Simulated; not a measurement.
# O3Sb2Rb2, PBEsol: a self-consistent calculation at fixed positions

Program: an electronic-structure code (development build), plane waves with its own PAW datasets. The cell is a known structure type with other elements put in, at an estimated volume. It was generated, and needn't be a real material.

## Input

Lengths are in Å, energies in eV and positions fractional. Keys for the starting density, mixing and convergence are left out.

```yaml
crystal:
  lattice:
    - [3.081594, 5.337476, 0.0]
    - [-3.081594, 5.337476, 0.0]
    - [0.0, -3.558314, 5.097511]
  atoms:
    - { symbol: O, position: [0.0, 0.0, 0.5] }
    - { symbol: O, position: [0.5, 0.0, 0.5] }
    - { symbol: O, position: [0.0, 0.5, 0.5] }
    - { symbol: Sb, position: [0.2351, 0.2351, 0.7053] }
    - { symbol: Sb, position: [0.7649, 0.7649, 0.2947] }
    - { symbol: Rb, position: [0.0, 0.0, 0.0] }
    - { symbol: Rb, position: [0.5, 0.5, 0.5] }
kpoints:
  mp_grid: { grid: [4, 4, 4], shift: [0.0, 0.0, 0.5] }
magnetization:
  spin_polarized: false
scf:
  occupations: { method: cold, width: 0.0343 }
  lower_state_search: "off"
hamiltonian:
  pseudopotentials: { kind: paw }
  xc: pbesol
basis:
  ecutwfc: 420
```

## Result

- Free energy: -20932.3612 eV per cell, -2990.3373 eV per atom (its zero depends on the PAW datasets)
- Energy extrapolated to zero smearing: -20932.3610 eV per cell
- Valence electrons: 66
- k-points at the start of the run: 10
- Spin: not polarised

Electrons near each atom are the smooth valence density's integral over a sphere (radii in Å: O 0.95, Sb 1.40, Rb 1.40). The spheres may overlap, only waves up to 11 Å⁻¹ are summed, and the values aren't ionic charges.

| Atom | Electrons |
|---|---|
| O 1 | 5.64 |
| O 2 | 5.64 |
| O 3 | 5.64 |
| Sb 4 | 13.21 |
| Sb 5 | 13.21 |
| Rb 6 | 7.47 |
| Rb 7 | 7.47 |

Long-wave Fourier components of the smooth valence density, as its integral over the cell times exp(-iG·r), in electrons:

| h k l | d, Å | Re | Im |
|---|---|---|---|
| 0 0 1 | 5.098 | -23.0 | 0.00 |
| 1 0 0 | 5.039 | 7.68 | 0.00 |
| 0 1 0 | 5.039 | 7.68 | 0.00 |
| 1 1 -1 | 5.039 | 7.68 | 0.00 |
| 1 1 0 | 4.377 | -15.4 | 0.00 |
| 1 0 -1 | 4.377 | -15.4 | 0.00 |
| 0 1 -1 | 4.377 | -15.4 | 0.00 |
| 0 1 1 | 3.108 | 20.9 | 0.00 |
| 1 0 1 | 3.108 | 20.9 | 0.00 |
| 1 1 -2 | 3.108 | 20.9 | 0.00 |
| 2 1 -1 | 3.082 | 21.9 | 0.00 |
| 1 2 -1 | 3.082 | 21.9 | 0.00 |
| 1 -1 0 | 3.082 | 21.9 | 0.00 |
| 1 0 -2 | 2.654 | 10.8 | 0.00 |

This state isn't known to be the ground state.
